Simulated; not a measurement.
# CdNi3N, a composed functional: a self-consistent calculation at fixed positions

Program: an electronic-structure code (development build), plane waves with its own PAW datasets. The cell is strained, with displaced atoms. It was generated, and needn't be a real material.

## Input

Lengths are in Å, energies in eV and positions fractional. Keys for the starting density, mixing and convergence are left out.

```yaml
crystal:
  lattice:
    - [3.797299, 0.005265, 0.007387]
    - [0.005265, 3.834907, 0.0618]
    - [0.007387, 0.0618, 4.00308]
  atoms:
    - { symbol: Cd, position: [0.99855, 0.996453, 0.987314] }
    - { symbol: Ni, position: [0.997624, 0.497987, 0.503315], spin: 2.0 }
    - { symbol: Ni, position: [0.481344, 0.002565, 0.499536], spin: 2.0 }
    - { symbol: Ni, position: [0.495452, 0.510442, 0.005577], spin: 2.0 }
    - { symbol: "N", position: [0.496625, 0.504361, 0.516662] }
kpoints:
  mp_grid: { grid: [5, 5, 5], shift: [0, 0, 0] }
magnetization:
  spin_polarized: true
scf:
  occupations: { method: fermi_dirac }
hamiltonian:
  pseudopotentials: { kind: paw }
  xc: { exchange: pbe, correlation: pbe, exx: { coeff: 0.059 } }
basis:
  ecutwfc: 420
```

## Result

- Free energy: -26157.0888 eV per cell, -5231.4178 eV per atom (its zero depends on the PAW datasets)
- Energy extrapolated to zero smearing: -26157.0513 eV per cell
- Valence electrons: 79
- k-points at the start of the run: 63
- Spin: collinear, with every site's spin moment under 0.01 μB

Electrons near each atom are the smooth valence density's integral over a sphere (radii in Å: Cd 1.40, Ni 1.38, N 1.02). The spheres may overlap, only waves up to 11 Å⁻¹ are summed, and the values aren't ionic charges.

| Atom | Electrons |
|---|---|
| Cd 1 | 18.95 |
| Ni 2 | 18.16 |
| Ni 3 | 18.09 |
| Ni 4 | 17.88 |
| N 5 | 5.01 |

Long-wave Fourier components of the smooth valence density, as its integral over the cell times exp(-iG·r), in electrons:

| h k l | d, Å | Re | Im |
|---|---|---|---|
| 0 0 1 | 4.002 | -3.44 | 1.41 |
| 0 1 0 | 3.833 | -3.39 | 1.01 |
| 1 0 0 | 3.797 | -3.31 | -1.90 |
| 0 1 1 | 2.813 | 2.71 | 2.29 |
| 1 0 1 | 2.760 | 2.48 | 2.59 |
| 1 0 -1 | 2.749 | 2.51 | -0.31 |
| 0 1 -1 | 2.726 | 2.53 | 0.61 |
| 1 1 0 | 2.701 | 2.58 | -1.78 |
| 1 -1 0 | 2.694 | 2.56 | -0.56 |
| 1 1 1 | 2.265 | 42.6 | 1.90 |
| 1 -1 -1 | 2.255 | 42.4 | 1.89 |
| 1 -1 1 | 2.215 | 41.9 | 2.83 |
| 1 1 -1 | 2.214 | 42.0 | 0.90 |
| 0 0 2 | 2.001 | 42.6 | -0.07 |

This state isn't known to be the ground state.
